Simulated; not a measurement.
# Th2, r2SCAN: a self-consistent calculation at fixed positions

Program: an electronic-structure code (development build), plane waves with its own PAW datasets. The cell is a known structure type with other elements put in, at an estimated volume. It was generated, and needn't be a real material.

## Input

Lengths are in Å, energies in eV and positions fractional. Keys for the starting density, mixing and convergence are left out.

```yaml
crystal:
  lattice:
    - [2.125391, 3.681283, 0.0]
    - [-2.125391, 3.681283, 0.0]
    - [0.0, 0.0, 6.996331]
  atoms:
    - { symbol: Th, position: [0.3333, 0.3334, 0.25] }
    - { symbol: Th, position: [0.6666, 0.6667, 0.75] }
kpoints:
  mp_grid: { grid: [5, 5, 3], shift: [0.0, 0.0, 0.0] }
magnetization:
  spin_polarized: false
scf:
  occupations: { method: methfessel_paxton, width: 0.0374 }
  lower_state_search: "off"
hamiltonian:
  pseudopotentials: { kind: paw }
  xc: r2scan
basis:
  ecutwfc: 500
```

## Result

- Free energy: -26486.5686 eV per cell, -13243.2843 eV per atom (its zero depends on the PAW datasets)
- Energy extrapolated to zero smearing: -26486.5684 eV per cell
- Valence electrons: 24
- k-points at the start of the run: 18
- Spin: not polarised

Electrons near each atom are the smooth valence density's integral over a sphere (radii in Å: Th 1.40). The spheres may overlap, only waves up to 11 Å⁻¹ are summed, and the values aren't ionic charges.

| Atom | Electrons |
|---|---|
| Th 1 | 8.28 |
| Th 2 | 8.28 |

Long-wave Fourier components of the smooth valence density, as its integral over the cell times exp(-iG·r), in electrons:

| h k l | d, Å | Re | Im |
|---|---|---|---|
| 0 1 0 | 3.681 | -5.23 | 0.00 |
| 1 0 0 | 3.681 | -5.23 | 0.00 |
| 1 1 0 | 3.681 | -5.23 | 0.00 |
| 0 0 2 | 3.498 | -9.59 | 0.00 |
| 0 1 1 | 3.258 | -7.31 | 0.00 |
| 0 1 -1 | 3.258 | 7.31 | 0.00 |
| 1 0 1 | 3.258 | -7.31 | 0.00 |
| 1 0 -1 | 3.258 | 7.31 | 0.00 |
| 1 1 1 | 3.258 | 7.31 | 0.00 |
| 1 1 -1 | 3.258 | -7.31 | 0.00 |
| 0 1 2 | 2.536 | 2.69 | 0.00 |
| 0 1 -2 | 2.536 | 2.69 | 0.00 |
| 1 0 2 | 2.536 | 2.69 | 0.00 |
| 1 0 -2 | 2.536 | 2.69 | 0.00 |

This state isn't known to be the ground state.
